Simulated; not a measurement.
# C2O4, PBE0: a self-consistent calculation at fixed positions

Program: an electronic-structure code (development build), plane waves with its own PAW datasets. The cell is a known structure type with other elements put in, then strained and with its atoms displaced. It was generated, and needn't be a real material.

## Input

Lengths are in Å, energies in eV and positions fractional. Keys for the starting density, mixing and convergence are left out.

```yaml
crystal:
  lattice:
    - [4.094053, -0.027341, 0.021477]
    - [-0.027341, 4.235022, 0.014711]
    - [0.013839, 0.009479, 2.687285]
  atoms:
    - { symbol: C, position: [0.969214, 0.987191, 0.075153] }
    - { symbol: C, position: [0.494109, 0.473429, 0.600493] }
    - { symbol: O, position: [0.253424, 0.303053, 0.985648] }
    - { symbol: O, position: [0.210356, 0.842751, 0.5467] }
    - { symbol: O, position: [0.70742, 0.747881, 0.969787] }
    - { symbol: O, position: [0.816334, 0.198676, 0.53878] }
kpoints:
  mp_grid: { grid: [3, 3, 5], shift: [0, 0, 0] }
magnetization:
  spin_polarized: false
scf:
  occupations: { method: gaussian, width: 0.0623 }
hamiltonian:
  pseudopotentials: { kind: paw }
  xc: pbe0
total_charge: 1
basis:
  ecutwfc: 420
```

## Result

The hybrid ran on the mesh above. Its free energy and density were then corrected to a 5×4×7 mesh, by adding the change that a PBE run showed between the two meshes.

- Free energy: -2756.6528 eV per cell, -459.4421 eV per atom (its zero depends on the PAW datasets)
- Valence electrons: 31
- k-points at the start of the run: 23
- Spin: not polarised

Electrons near each atom are the smooth valence density's integral over a sphere (radii in Å: C 1.06, O 0.95). The spheres may overlap, only waves up to 11 Å⁻¹ are summed, and the values aren't ionic charges.

| Atom | Electrons |
|---|---|
| C 1 | 3.64 |
| C 2 | 3.13 |
| O 3 | 5.45 |
| O 4 | 5.35 |
| O 5 | 5.53 |
| O 6 | 5.47 |

Long-wave Fourier components of the smooth valence density, as its integral over the cell times exp(-iG·r), in electrons:

| h k l | d, Å | Re | Im |
|---|---|---|---|
| 0 1 0 | 4.235 | 2.67 | -0.48 |
| 1 0 0 | 4.094 | 1.76 | -0.04 |
| 1 -1 0 | 2.963 | 5.70 | 2.07 |
| 1 1 0 | 2.924 | 3.49 | -0.60 |
| 0 0 1 | 2.687 | 0.35 | 3.34 |
| 0 1 1 | 2.276 | -2.08 | 0.38 |
| 0 1 -1 | 2.262 | -1.71 | 1.35 |
| 1 0 1 | 2.257 | -1.01 | -0.61 |
| 1 0 -1 | 2.236 | -1.06 | 0.98 |
| 0 2 0 | 2.117 | -7.17 | 3.39 |
| 2 0 0 | 2.047 | -8.24 | -0.15 |
| 1 -1 1 | 1.993 | 9.56 | 1.64 |
| 1 1 1 | 1.991 | -10.4 | 2.31 |
| 1 -1 -1 | 1.988 | 9.46 | 2.17 |

This state isn't known to be the ground state.
